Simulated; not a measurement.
# Mg3Sb2, PBE: a self-consistent calculation at fixed positions

Program: an electronic-structure code (development build), plane waves with its own PAW datasets. The cell is strained, with displaced atoms. It was generated, and needn't be a real material.

## Input

Lengths are in Å, energies in eV and positions fractional. Keys for the starting density, mixing and convergence are left out.

```yaml
crystal:
  lattice:
    - [2.494434, 3.977003, -0.087219]
    - [-2.216621, 3.816607, -0.018229]
    - [-0.109059, -0.096239, 6.876727]
  atoms:
    - { symbol: Mg, position: [0.010693, 0.981224, 0.99969] }
    - { symbol: Sb, position: [0.328377, 0.345404, 0.248969] }
    - { symbol: Sb, position: [0.68134, 0.671466, 0.764346] }
    - { symbol: Mg, position: [0.34849, 0.343344, 0.62455] }
    - { symbol: Mg, position: [0.660555, 0.667417, 0.364964] }
kpoints:
  mp_grid: { grid: [4, 5, 3], shift: [0.0, 0.5, 0.5] }
magnetization:
  spin_polarized: false
scf:
  occupations: { method: fermi_dirac, width: 0.0286 }
  lower_state_search: "off"
hamiltonian:
  pseudopotentials: { kind: paw }
  xc: pbe
basis:
  ecutwfc: 420
```

## Result

- Free energy: -18741.7824 eV per cell, -3748.3565 eV per atom (its zero depends on the PAW datasets)
- Energy extrapolated to zero smearing: -18741.7824 eV per cell
- Valence electrons: 60
- k-points at the start of the run: 31
- Spin: not polarised

Electrons near each atom are the smooth valence density's integral over a sphere (radii in Å: Mg 1.40, Sb 1.40). The spheres may overlap, only waves up to 11 Å⁻¹ are summed, and the values aren't ionic charges.

| Atom | Electrons |
|---|---|
| Mg 1 | 8.71 |
| Sb 2 | 13.37 |
| Sb 3 | 13.31 |
| Mg 4 | 9.07 |
| Mg 5 | 9.04 |

Long-wave Fourier components of the smooth valence density, as its integral over the cell times exp(-iG·r), in electrons:

| h k l | d, Å | Re | Im |
|---|---|---|---|
| 0 0 1 | 6.873 | -2.13 | -0.44 |
| 1 0 0 | 4.152 | -11.0 | 0.02 |
| 0 1 0 | 3.906 | -11.7 | 1.80 |
| 1 1 0 | 3.889 | -10.2 | 1.78 |
| 1 0 -1 | 3.618 | 22.2 | -0.12 |
| 1 0 1 | 3.493 | 3.90 | 0.92 |
| 0 0 2 | 3.436 | -13.1 | 1.64 |
| 1 1 -1 | 3.423 | 4.25 | -0.25 |
| 0 1 1 | 3.412 | 4.69 | 2.55 |
| 0 1 -1 | 3.380 | 19.8 | 0.93 |
| 1 1 1 | 3.348 | 17.6 | -1.44 |
| 1 0 -2 | 2.700 | 26.8 | -1.11 |
| 1 1 -2 | 2.609 | 2.00 | 1.82 |
| 1 0 2 | 2.597 | 1.57 | -1.45 |

This state isn't known to be the ground state.
